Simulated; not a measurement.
# FeO6MoBa2, BLYP: a self-consistent calculation at fixed positions

Program: an electronic-structure code (development build), plane waves with its own PAW datasets. The cell is a known structure type with other elements put in, then strained and with its atoms displaced. It was generated, and needn't be a real material.

## Input

Lengths are in Å, energies in eV and positions fractional. Keys for the starting density, mixing and convergence are left out.

```yaml
crystal:
  lattice:
    - [0.013541, 5.873186, 0.001284]
    - [5.905287, 0.013541, 0.00976]
    - [2.952488, 2.942453, -4.238035]
  atoms:
    - { symbol: Fe, position: [0.489929, 0.495426, 0.015037] }
    - { symbol: O, position: [0.222043, 0.207411, 0.54379] }
    - { symbol: O, position: [0.765691, 0.7808, 0.455489] }
    - { symbol: Mo, position: [0.000979, 0.995395, 0.009576] }
    - { symbol: Ba, position: [0.739236, 0.253483, 0.511827] }
    - { symbol: Ba, position: [0.280397, 0.768201, 0.479068] }
    - { symbol: O, position: [0.253803, 0.23616, 0.998613] }
    - { symbol: O, position: [0.231563, 0.751576, 0.003723] }
    - { symbol: O, position: [0.785805, 0.771187, 0.981222] }
    - { symbol: O, position: [0.762499, 0.228074, 0.012115] }
kpoints:
  mp_grid: { grid: [4, 4, 4], shift: [0.0, 0.0, 0.5] }
magnetization:
  spin_polarized: false
scf:
  occupations: { method: fermi_dirac }
  lower_state_search: "off"
hamiltonian:
  pseudopotentials: { kind: paw }
  xc: blyp
basis:
  ecutwfc: 420
```

## Result

- Free energy: -24817.2845 eV per cell, -2481.7284 eV per atom (its zero depends on the PAW datasets)
- Energy extrapolated to zero smearing: -24817.2436 eV per cell
- Valence electrons: 86
- k-points at the start of the run: 32
- Spin: not polarised

Electrons near each atom are the smooth valence density's integral over a sphere (radii in Å: Fe 1.40, O 0.95, Mo 1.40, Ba 1.40). The spheres may overlap, only waves up to 11 Å⁻¹ are summed, and the values aren't ionic charges.

| Atom | Electrons |
|---|---|
| Fe 1 | 15.21 |
| O 2 | 5.65 |
| O 3 | 5.69 |
| Mo 4 | 13.37 |
| Ba 5 | 7.35 |
| Ba 6 | 7.36 |
| O 7 | 5.65 |
| O 8 | 5.66 |
| O 9 | 5.66 |
| O 10 | 5.66 |

Long-wave Fourier components of the smooth valence density, as its integral over the cell times exp(-iG·r), in electrons:

| h k l | d, Å | Re | Im |
|---|---|---|---|
| 0 1 0 | 4.855 | 1.94 | -0.03 |
| 0 1 1 | 4.840 | -0.79 | 0.62 |
| 1 0 0 | 4.830 | -1.10 | -0.92 |
| 1 0 1 | 4.829 | 0.53 | -0.26 |
| 0 0 1 | 4.244 | 22.8 | -2.04 |
| 1 1 1 | 4.174 | 22.5 | 2.76 |
| 1 -1 0 | 4.155 | 22.5 | -0.54 |
| 1 1 0 | 2.980 | 17.2 | 1.77 |
| 1 1 2 | 2.972 | 16.5 | -3.00 |
| 1 -1 1 | 2.972 | 17.2 | -0.68 |
| 1 -1 -1 | 2.966 | 16.3 | 0.01 |
| 0 2 1 | 2.953 | 16.3 | -1.33 |
| 2 0 1 | 2.937 | 16.5 | 1.67 |
| 0 1 -1 | 2.555 | -6.55 | -0.78 |

This state isn't known to be the ground state.
